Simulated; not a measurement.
# Li7Pb3, r2SCAN: a self-consistent calculation at fixed positions

Program: an electronic-structure code (development build), plane waves with its own PAW datasets. The cell is a crystal's, with a point defect. It was generated, and needn't be a real material.

## Input

Lengths are in Å, energies in eV and positions fractional. Keys for the starting density, mixing and convergence are left out.

```yaml
crystal:
  lattice:
    - [0.038695, 4.73144, -0.058931]
    - [4.133013, -2.332206, 0.02889]
    - [2.769283, 0.15468, -10.582787]
  atoms:
    - { symbol: Li, position: [0.192904, 0.444696, 0.47447] }
    - { symbol: Li, position: [0.773761, 0.57831, 0.556388] }
    - { symbol: Li, position: [0.096571, 0.192948, 0.731602] }
    - { symbol: Li, position: [0.860969, 0.751554, 0.282633] }
    - { symbol: Pb, position: [0.479571, 0.958779, 0.614867] }
    - { symbol: Pb, position: [0.567671, 0.193034, 0.339046] }
    - { symbol: Pb, position: [0.983659, 0.980964, 0.980191] }
    - { symbol: Li, position: [0.292418, 0.562297, 0.174534] }
    - { symbol: Li, position: [0.717265, 0.458304, 0.816427] }
    - { symbol: Li, position: [0.368446, 0.719471, 0.894627] }
kpoints:
  mp_grid: { grid: [5, 5, 2], shift: [0.5, 0.0, 0.0] }
magnetization:
  spin_polarized: false
scf:
  occupations: { method: gaussian, width: 0.2473 }
  lower_state_search: "off"
hamiltonian:
  pseudopotentials: { kind: paw }
  xc: r2scan
basis:
  ecutwfc: 500
```

## Result

- Free energy: -37200.4052 eV per cell, -3720.0405 eV per atom (its zero depends on the PAW datasets)
- Energy extrapolated to zero smearing: -37200.3468 eV per cell
- Valence electrons: 63
- k-points at the start of the run: 26
- Spin: not polarised

Electrons near each atom are the smooth valence density's integral over a sphere (radii in Å: Li 1.40, Pb 1.40). The spheres may overlap, only waves up to 11 Å⁻¹ are summed, and the values aren't ionic charges.

| Atom | Electrons |
|---|---|
| Li 1 | 2.62 |
| Li 2 | 2.78 |
| Li 3 | 2.74 |
| Li 4 | 2.93 |
| Pb 5 | 12.18 |
| Pb 6 | 12.16 |
| Pb 7 | 12.06 |
| Li 8 | 2.42 |
| Li 9 | 2.50 |
| Li 10 | 2.66 |

Long-wave Fourier components of the smooth valence density, as its integral over the cell times exp(-iG·r), in electrons:

| h k l | d, Å | Re | Im |
|---|---|---|---|
| 0 0 1 | 10.580 | -5.48 | 1.56 |
| 0 0 2 | 5.290 | 4.53 | 3.49 |
| 0 1 1 | 4.117 | -3.57 | 10.1 |
| 1 0 0 | 4.093 | -7.12 | 2.80 |
| 1 -1 0 | 4.059 | -4.30 | -4.12 |
| 1 0 1 | 4.027 | 21.5 | 0.24 |
| 0 1 0 | 4.017 | 14.8 | -2.70 |
| 1 -1 -1 | 3.933 | 23.1 | 3.41 |
| 0 1 2 | 3.679 | 15.1 | 1.92 |
| 1 -1 1 | 3.662 | 11.8 | 3.97 |
| 1 0 -1 | 3.637 | 14.0 | -3.38 |
| 0 0 3 | 3.527 | 16.3 | 11.6 |
| 1 0 2 | 3.502 | 4.03 | 0.64 |
| 0 1 -1 | 3.475 | 7.31 | 0.81 |

This state isn't known to be the ground state.
